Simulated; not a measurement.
# OAsC2H7, PBE: a self-consistent calculation at fixed positions

Program: an electronic-structure code (development build), plane waves with its own PAW datasets. The system is an isolated atom, molecule or cluster in a periodic box.

## Input

Lengths are in Å, energies in eV and positions fractional. Keys for the starting density, mixing and convergence are left out.

```yaml
crystal:
  lattice:
    - [13.066621, 0.0, 0.0]
    - [0.0, 13.042379, 0.0]
    - [0.0, 0.0, 13.830701]
  atoms:
    - { symbol: O, position: [0.601027783, 0.430502074, 0.636842587] }
    - { symbol: As, position: [0.465744617, 0.455283954, 0.625426378] }
    - { symbol: C, position: [0.453468741, 0.457812415, 0.484153232] }
    - { symbol: C, position: [0.521245322, 0.533631434, 0.437088766] }
    - { symbol: H, position: [0.617330952, 0.394268841, 0.567565647] }
    - { symbol: H, position: [0.473285664, 0.564254357, 0.638471592] }
    - { symbol: H, position: [0.382669048, 0.474020567, 0.465671498] }
    - { symbol: H, position: [0.471268473, 0.383380309, 0.445644673] }
    - { symbol: H, position: [0.509911703, 0.616619691, 0.471028441] }
    - { symbol: H, position: [0.514557904, 0.539267071, 0.361528408] }
    - { symbol: H, position: [0.605972674, 0.523905501, 0.455223391] }
kpoints:
  mp_grid: { grid: [1, 1, 1], shift: [0.0, 0.0, 0.0] }
magnetization:
  spin_polarized: false
scf:
  occupations: { method: fixed }
  lower_state_search: "off"
hamiltonian:
  pseudopotentials: { kind: paw }
  xc: pbe
basis:
  ecutwfc: 420
```

## Result

- Free energy: -6035.7266 eV per cell, -548.7024 eV per atom (its zero depends on the PAW datasets)
- Valence electrons: 36
- k-points at the start of the run: 1
- Spin: not polarised

Electrons near each atom are the smooth valence density's integral over a sphere (radii in Å: O 0.95, As 1.40, C 1.06, H 0.66). The spheres may overlap, only waves up to 11 Å⁻¹ are summed, and the values aren't ionic charges.

| Atom | Electrons |
|---|---|
| O 1 | 5.74 |
| As 2 | 14.79 |
| C 3 | 4.65 |
| C 4 | 4.60 |
| H 5 | 0.80 |
| H 6 | 0.78 |
| H 7 | 1.03 |
| H 8 | 0.83 |
| H 9 | 0.77 |
| H 10 | 0.93 |
| H 11 | 0.82 |

Long-wave Fourier components of the smooth valence density, as the integral over the cell of the density times exp(-iG·r), in electrons:

| h k l | d, Å | Re | Im |
|---|---|---|---|
| 0 0 1 | 13.831 | -27.5 | 12.6 |
| 1 0 0 | 13.067 | -32.7 | 0.25 |
| 0 1 0 | 13.042 | -32.9 | -6.75 |
| 1 0 1 | 9.498 | 24.5 | -11.0 |
| 1 0 -1 | 9.498 | 25.5 | 11.3 |
| 0 1 1 | 9.489 | 30.2 | -6.77 |
| 0 1 -1 | 9.489 | 20.1 | 16.2 |
| 1 1 0 | 9.231 | 30.2 | 5.80 |
| 1 -1 0 | 9.231 | 29.6 | -5.84 |
| 1 1 1 | 7.678 | -27.0 | 6.78 |
| 1 1 -1 | 7.678 | -18.8 | -15.5 |
| 1 -1 1 | 7.678 | -18.2 | 13.2 |
| 1 -1 -1 | 7.678 | -27.6 | -5.59 |
| 0 0 2 | 6.915 | 8.40 | -15.0 |

This state isn't known to be the ground state.
